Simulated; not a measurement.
# MnSb2O6, r2SCAN: a self-consistent calculation at fixed positions

Program: an electronic-structure code (development build), plane waves with its own PAW datasets. The cell is strained, with displaced atoms. It was generated, and needn't be a real material.

## Input

Lengths are in Å, energies in eV and positions fractional. Keys for the starting density, mixing and convergence are left out.

```yaml
crystal:
  lattice:
    - [5.219869, 0.011803, 0.026035]
    - [-2.599708, 4.524184, -0.011221]
    - [0.023316, 0.001858, 4.673077]
  atoms:
    - { symbol: Mn, position: [0.974413, 0.959102, 0.011046] }
    - { symbol: Sb, position: [0.331304, 0.675536, 0.477216] }
    - { symbol: Sb, position: [0.670723, 0.317808, 0.482277] }
    - { symbol: O, position: [0.363454, 0.016268, 0.276088] }
    - { symbol: O, position: [0.994243, 0.341649, 0.269936] }
    - { symbol: O, position: [0.640178, 0.675253, 0.255903] }
    - { symbol: O, position: [0.995814, 0.64118, 0.722812] }
    - { symbol: O, position: [0.641144, 0.966606, 0.725696] }
    - { symbol: O, position: [0.357887, 0.382376, 0.71986] }
kpoints:
  mp_grid: { grid: [4, 4, 4], shift: [0.5, 0.0, 0.5] }
magnetization:
  spin_polarized: false
scf:
  occupations: { method: gaussian, width: 0.2158 }
  lower_state_search: "off"
hamiltonian:
  pseudopotentials: { kind: paw }
  xc: r2scan
basis:
  ecutwfc: 500
```

## Result

- Free energy: -20307.8556 eV per cell, -2256.4284 eV per atom (its zero depends on the PAW datasets)
- Energy extrapolated to zero smearing: -20307.7621 eV per cell
- Valence electrons: 81
- k-points at the start of the run: 32
- Spin: not polarised

Electrons near each atom are the smooth valence density's integral over a sphere (radii in Å: Mn 1.40, Sb 1.40, O 0.95). The spheres may overlap, only waves up to 11 Å⁻¹ are summed, and the values aren't ionic charges.

| Atom | Electrons |
|---|---|
| Mn 1 | 14.07 |
| Sb 2 | 14.12 |
| Sb 3 | 13.82 |
| O 4 | 5.87 |
| O 5 | 5.81 |
| O 6 | 5.79 |
| O 7 | 5.75 |
| O 8 | 5.75 |
| O 9 | 5.72 |

Long-wave Fourier components of the smooth valence density, as the integral over the cell of the density times exp(-iG·r), in electrons:

| h k l | d, Å | Re | Im |
|---|---|---|---|
| 0 0 1 | 4.673 | -14.5 | -3.74 |
| 1 0 0 | 4.532 | -1.58 | 2.47 |
| 0 1 0 | 4.530 | 0.16 | 4.35 |
| 1 -1 0 | 4.514 | -1.93 | 1.74 |
| 1 0 1 | 3.268 | 19.7 | 2.73 |
| 1 -1 1 | 3.260 | 21.9 | -0.36 |
| 0 1 1 | 3.254 | 17.1 | 1.71 |
| 0 1 -1 | 3.251 | 19.5 | 4.67 |
| 1 0 -1 | 3.239 | 19.5 | 1.65 |
| 1 -1 -1 | 3.233 | 21.7 | -2.26 |
| 1 1 0 | 2.619 | 11.3 | 3.72 |
| 2 -1 0 | 2.610 | 12.1 | -0.72 |
| 1 -2 0 | 2.609 | 14.2 | -5.21 |
| 0 0 2 | 2.337 | 1.56 | 1.01 |

This state isn't known to be the ground state. Spin polarisation was switched off, and a magnetic state may lie much lower.
